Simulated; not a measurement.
# V4Si2O8, PBE +U: a self-consistent calculation at fixed positions

Program: an electronic-structure code (development build), plane waves with its own PAW datasets. The cell is a known structure type with other elements put in, at an estimated volume. It was generated, and needn't be a real material.

## Input

Lengths are in Å, energies in eV and positions fractional. Keys for the starting density, mixing and convergence are left out.

```yaml
crystal:
  lattice:
    - [0.0, 4.11127693, 4.11127693]
    - [4.11127693, 0.0, 4.11127693]
    - [4.11127693, 4.11127693, 0.0]
  atoms:
    - { symbol: V, position: [0.625, 0.625, 0.625], spin: 2.0 }
    - { symbol: V, position: [0.125, 0.625, 0.625], spin: 2.0 }
    - { symbol: V, position: [0.625, 0.625, 0.125], spin: 2.0 }
    - { symbol: V, position: [0.625, 0.125, 0.625], spin: 2.0 }
    - { symbol: Si, position: [0.0, 0.0, 0.0], spin: 0.0 }
    - { symbol: Si, position: [0.25, 0.25, 0.25], spin: 0.0 }
    - { symbol: O, position: [0.3675, 0.3675, 0.3675], spin: 0.0 }
    - { symbol: O, position: [0.3525, 0.8825, 0.8825], spin: 0.0 }
    - { symbol: O, position: [0.3675, 0.3675, 0.8975], spin: 0.0 }
    - { symbol: O, position: [0.8825, 0.3525, 0.8825], spin: 0.0 }
    - { symbol: O, position: [0.8975, 0.3675, 0.3675], spin: 0.0 }
    - { symbol: O, position: [0.8825, 0.8825, 0.8825], spin: 0.0 }
    - { symbol: O, position: [0.3675, 0.8975, 0.3675], spin: 0.0 }
    - { symbol: O, position: [0.8825, 0.8825, 0.3525], spin: 0.0 }
kpoints:
  mp_grid: { grid: [4, 4, 4], shift: [0.0, 0.0, 0.0] }
magnetization:
  spin_polarized: true
scf:
  occupations: { method: fermi_dirac, width: 0.0755 }
hamiltonian:
  pseudopotentials: { kind: paw }
  xc: pbe
  hubbard:
    projectors: all-electron-ortho-atomic
    sites: [{ species: V, l: d, u_eff: 1.27 }]
basis:
  ecutwfc: 420
```

## Result

- Free energy: -17468.5361 eV per cell, -1247.7526 eV per atom (its zero depends on the PAW datasets)
- Energy extrapolated to zero smearing: -17468.5359 eV per cell
- Valence electrons: 108
- k-points at the start of the run: 36 (the crystal's symmetry wasn't imposed)
- Spin: collinear
- Total spin moment of the cell: about 0.0 μB

Electrons near each atom are the smooth valence density's integral over a sphere (radii in Å: V 1.40, Si 1.40, O 0.95). The spheres may overlap, only waves up to 11 Å⁻¹ are summed, and the values aren't ionic charges. The spin moments are the program's own, from other spheres that don't overlap.

| Atom | Electrons | Spin moment, μB |
|---|---|---|
| V 1 | 12.50 | -2.06 |
| V 2 | 12.50 | -2.06 |
| V 3 | 12.50 | 2.06 |
| V 4 | 12.50 | 2.06 |
| Si 5 | 6.48 | 0.00 |
| Si 6 | 6.48 | 0.00 |
| O 7 | 5.86 | 0.00 |
| O 8 | 5.86 | 0.00 |
| O 9 | 5.86 | 0.00 |
| O 10 | 5.86 | 0.00 |
| O 11 | 5.86 | 0.00 |
| O 12 | 5.86 | 0.00 |
| O 13 | 5.86 | 0.00 |
| O 14 | 5.86 | 0.00 |

Long-wave Fourier components of the smooth valence density, as its integral over the cell times exp(-iG·r), in electrons:

| h k l | d, Å | Re | Im |
|---|---|---|---|
| 0 0 1 | 4.747 | -10.7 | 10.7 |
| 0 1 0 | 4.747 | -10.7 | 10.7 |
| 1 0 0 | 4.747 | -10.7 | 10.7 |
| 1 1 1 | 4.747 | -10.7 | -10.7 |
| 1 2 1 | 2.907 | 1.98 | 0.00 |
| 2 1 1 | 2.907 | 1.96 | 0.00 |
| 0 1 -1 | 2.907 | 1.96 | 0.00 |
| 1 0 -1 | 2.907 | 1.98 | 0.00 |
| 1 1 2 | 2.907 | 1.98 | 0.00 |
| 1 -1 0 | 2.907 | 1.98 | 0.00 |
| 0 1 2 | 2.479 | 11.2 | 11.2 |
| 0 2 1 | 2.479 | 11.2 | 11.2 |
| 1 0 2 | 2.479 | 11.2 | 11.2 |
| 1 1 -1 | 2.479 | 11.2 | -11.2 |

This state isn't known to be the ground state.
